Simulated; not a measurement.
# Ni2S2, r2SCAN: a self-consistent calculation at fixed positions

Program: an electronic-structure code (development build), plane waves with its own PAW datasets. The cell is a known structure type with other elements put in, at an estimated volume. It was generated, and needn't be a real material.

## Input

Lengths are in Å, energies in eV and positions fractional. Keys for the starting density, mixing and convergence are left out.

```yaml
crystal:
  lattice:
    - [4.991911, 2.4959555, 2.4959555]
    - [2.4959555, 4.991911, 2.4959555]
    - [2.4959555, 2.4959555, 4.991911]
  atoms:
    - { symbol: Ni, position: [0.0, 0.0, 0.0], spin: 2.0 }
    - { symbol: Ni, position: [0.5, 0.5, 0.5], spin: -2.0 }
    - { symbol: S, position: [0.25, 0.25, 0.25] }
    - { symbol: S, position: [0.75, 0.75, 0.75] }
kpoints:
  mp_grid: { grid: [6, 6, 6], shift: [0.0, 0.0, 0.0] }
magnetization:
  spin_polarized: true
scf:
  occupations: { method: fermi_dirac, width: 0.0888 }
hamiltonian:
  pseudopotentials: { kind: paw }
  xc: r2scan
basis:
  ecutwfc: 500
```

## Result

- Free energy: -13503.8143 eV per cell, -3375.9536 eV per atom (its zero depends on the PAW datasets)
- Energy extrapolated to zero smearing: -13503.8128 eV per cell
- Valence electrons: 48
- k-points at the start of the run: 32
- Spin: collinear
- Total spin moment of the cell: about 0.0 μB

Electrons near each atom are the smooth valence density's integral over a sphere (radii in Å: Ni 1.38, S 1.32). The spheres may overlap, only waves up to 11 Å⁻¹ are summed, and the values aren't ionic charges. The spin moments are the program's own, from other spheres that don't overlap.

| Atom | Electrons | Spin moment, μB |
|---|---|---|
| Ni 1 | 17.30 | 1.34 |
| Ni 2 | 17.30 | -1.34 |
| S 3 | 5.43 | 0.00 |
| S 4 | 5.43 | 0.00 |

Long-wave Fourier components of the smooth valence density, as the integral over the cell of the density times exp(-iG·r), in electrons:

| h k l | d, Å | Re | Im |
|---|---|---|---|
| 0 1 1 | 2.882 | 21.6 | 0.00 |
| 1 0 1 | 2.882 | 21.6 | 0.00 |
| 1 1 0 | 2.882 | 21.6 | 0.00 |
| 2 2 2 | 2.882 | 21.6 | 0.00 |
| 1 1 2 | 2.496 | 28.0 | 0.00 |
| 1 2 1 | 2.496 | 28.0 | 0.00 |
| 2 1 1 | 2.496 | 28.0 | 0.00 |
| 0 1 -1 | 1.765 | 19.5 | 0.00 |
| 1 0 -1 | 1.765 | 19.5 | 0.00 |
| 1 -1 0 | 1.765 | 19.5 | 0.00 |
| 2 3 3 | 1.765 | 19.5 | 0.00 |
| 3 2 3 | 1.765 | 19.5 | 0.00 |
| 3 3 2 | 1.765 | 19.5 | 0.00 |
| 0 0 2 | 1.505 | 15.9 | 0.00 |

This state isn't known to be the ground state.
